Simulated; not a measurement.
# Ga4CaDyC8, r2SCAN: a self-consistent calculation at fixed positions

Program: an electronic-structure code (development build), plane waves with its own PAW datasets. The cell is a known structure type with other elements put in, then strained and with its atoms displaced. It was generated, and needn't be a real material.

## Input

Lengths are in Å, energies in eV and positions fractional. Keys for the starting density, mixing and convergence are left out.

```yaml
crystal:
  lattice:
    - [0.232273, -0.016181, 5.225367]
    - [3.919296, -4.545733, 2.812844]
    - [3.71157, 4.567734, -2.441393]
  atoms:
    - { symbol: Ga, position: [0.598183, 0.11374, 0.465615] }
    - { symbol: Ga, position: [0.276228, 0.877377, 0.533421] }
    - { symbol: Ga, position: [0.663689, 0.532642, 0.897227] }
    - { symbol: Ga, position: [0.270928, 0.459941, 0.126534] }
    - { symbol: Ca, position: [0.918025, 0.469267, 0.498947] }
    - { symbol: Dy, position: [0.025784, 0.98773, 0.977966] }
    - { symbol: C, position: [0.321157, 0.097974, 0.499095] }
    - { symbol: C, position: [0.955616, 0.854591, 0.537742] }
    - { symbol: C, position: [0.248172, 0.560066, 0.868881] }
    - { symbol: C, position: [0.951263, 0.455117, 0.135708] }
    - { symbol: C, position: [0.41934, 0.663715, 0.301035] }
    - { symbol: C, position: [0.717366, 0.358652, 0.676513] }
    - { symbol: C, position: [0.533826, 0.225314, 0.191392] }
    - { symbol: C, position: [0.590794, 0.828897, 0.805827] }
kpoints:
  mp_grid: { grid: [4, 3, 3], shift: [0.0, 0.5, 0.5] }
magnetization:
  spin_polarized: false
scf:
  occupations: { method: fermi_dirac }
  lower_state_search: standard
hamiltonian:
  pseudopotentials: { kind: paw }
  xc: r2scan
basis:
  ecutwfc: 500
```

## Result

- Free energy: -29576.5010 eV per cell, -2112.6072 eV per atom (its zero depends on the PAW datasets)
- Energy extrapolated to zero smearing: -29576.2785 eV per cell
- Valence electrons: 114
- k-points at the start of the run: 19
- Spin: not polarised

Electrons near each atom are the smooth valence density's integral over a sphere (radii in Å: Ga 1.40, Ca 1.40, Dy 1.40, C 1.06). The spheres may overlap, only waves up to 11 Å⁻¹ are summed, and the values aren't ionic charges.

| Atom | Electrons |
|---|---|
| Ga 1 | 13.77 |
| Ga 2 | 14.08 |
| Ga 3 | 13.99 |
| Ga 4 | 14.48 |
| Ca 5 | 8.85 |
| Dy 6 | 17.69 |
| C 7 | 4.23 |
| C 8 | 3.78 |
| C 9 | 3.57 |
| C 10 | 4.03 |
| C 11 | 3.83 |
| C 12 | 4.09 |
| C 13 | 3.87 |
| C 14 | 3.50 |

Long-wave Fourier components of the smooth valence density, as its integral over the cell times exp(-iG·r), in electrons:

| h k l | d, Å | Re | Im |
|---|---|---|---|
| 0 0 1 | 5.853 | 0.92 | 1.53 |
| 0 1 0 | 5.818 | 0.03 | 0.66 |
| 0 1 -1 | 4.548 | -5.51 | -2.81 |
| 1 1 -1 | 4.533 | -0.69 | -4.74 |
| 1 0 0 | 4.507 | 0.05 | -4.86 |
| 1 1 0 | 4.496 | 15.6 | -2.77 |
| 1 0 -1 | 4.122 | 24.1 | -3.49 |
| 0 1 1 | 3.803 | -23.1 | 5.79 |
| 1 2 -1 | 3.201 | 4.77 | -5.73 |
| 1 0 1 | 3.194 | 1.68 | 0.83 |
| 1 1 -2 | 3.068 | -1.70 | -9.52 |
| 1 -1 0 | 3.042 | -3.07 | -10.5 |
| 1 1 1 | 3.034 | 28.9 | 8.21 |
| 1 2 0 | 3.032 | 27.8 | 13.2 |

This state isn't known to be the ground state.
